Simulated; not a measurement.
# Eu2LuCu2Te6, PBE +U: a self-consistent calculation at fixed positions

Program: an electronic-structure code (development build), plane waves with its own PAW datasets. The cell is a crystal's, with a point defect. It was generated, and needn't be a real material.

## Input

Lengths are in Å, energies in eV and positions fractional. Keys for the starting density, mixing and convergence are left out.

```yaml
crystal:
  lattice:
    - [4.115602, 0.045755, 0.049297]
    - [1.981675, -7.183001, 0.245093]
    - [-0.127642, 0.343062, -11.545847]
  atoms:
    - { symbol: Eu, position: [0.691755, 0.530587, 0.747591] }
    - { symbol: Eu, position: [0.239968, 0.482983, 0.234078] }
    - { symbol: Lu, position: [0.031944, 0.00466, 0.006092] }
    - { symbol: Cu, position: [0.486491, 0.062949, 0.751085] }
    - { symbol: Cu, position: [0.63363, 0.897947, 0.258424] }
    - { symbol: Te, position: [0.00823, 0.813525, 0.735699] }
    - { symbol: Te, position: [0.904417, 0.130449, 0.262714] }
    - { symbol: Te, position: [0.387242, 0.318326, 0.936013] }
    - { symbol: Te, position: [0.689907, 0.681712, 0.453702] }
    - { symbol: Te, position: [0.667752, 0.695551, 0.057585] }
    - { symbol: Te, position: [0.277618, 0.31045, 0.55947] }
kpoints:
  mp_grid: { grid: [5, 3, 2], shift: [0.5, 0.5, 0.5] }
magnetization:
  spin_polarized: false
scf:
  occupations: { method: fermi_dirac }
hamiltonian:
  pseudopotentials: { kind: paw }
  xc: pbe
  hubbard:
    projectors: all-electron-ortho-atomic
    sites: [{ species: Lu, l: f, u_eff: 1.35 }]
basis:
  ecutwfc: 420
```

## Result

- Free energy: -87389.6992 eV per cell, -7944.5181 eV per atom (its zero depends on the PAW datasets)
- Energy extrapolated to zero smearing: -87388.7863 eV per cell
- Valence electrons: 193
- k-points at the start of the run: 15
- Spin: not polarised

Electrons near each atom are the smooth valence density's integral over a sphere (radii in Å: Eu 1.40, Lu 1.40, Cu 1.40, Te 1.40). The spheres may overlap, only waves up to 11 Å⁻¹ are summed, and the values aren't ionic charges.

| Atom | Electrons |
|---|---|
| Eu 1 | 14.76 |
| Eu 2 | 14.63 |
| Lu 3 | 22.68 |
| Cu 4 | 18.31 |
| Cu 5 | 18.54 |
| Te 6 | 14.27 |
| Te 7 | 14.25 |
| Te 8 | 14.15 |
| Te 9 | 13.96 |
| Te 10 | 14.20 |
| Te 11 | 13.98 |

Eigenvalues of the Hubbard occupation matrices (for one spin):

- Lu 3 4f: 1.00 1.00 1.00 1.00 1.00 1.00 1.00

Long-wave Fourier components of the smooth valence density, as its integral over the cell times exp(-iG·r), in electrons:

| h k l | d, Å | Re | Im |
|---|---|---|---|
| 0 0 1 | 11.527 | 21.4 | 0.95 |
| 0 1 0 | 7.195 | 17.7 | 7.33 |
| 0 1 -1 | 6.277 | 11.8 | 2.30 |
| 0 1 1 | 5.944 | 27.8 | -4.73 |
| 0 0 2 | 5.764 | -26.6 | -4.06 |
| 0 1 -2 | 4.638 | -15.0 | -8.42 |
| 0 1 2 | 4.371 | -6.85 | -2.87 |
| 1 0 0 | 3.979 | -10.7 | 13.9 |
| 1 1 0 | 3.932 | -24.1 | 11.6 |
| 0 0 3 | 3.842 | 21.3 | -0.84 |
| 1 0 -1 | 3.769 | -0.89 | 6.25 |
| 1 1 -1 | 3.767 | 28.0 | 2.68 |
| 1 0 1 | 3.754 | 21.6 | -13.2 |
| 1 1 1 | 3.677 | 20.4 | -1.97 |

This state isn't known to be the ground state.
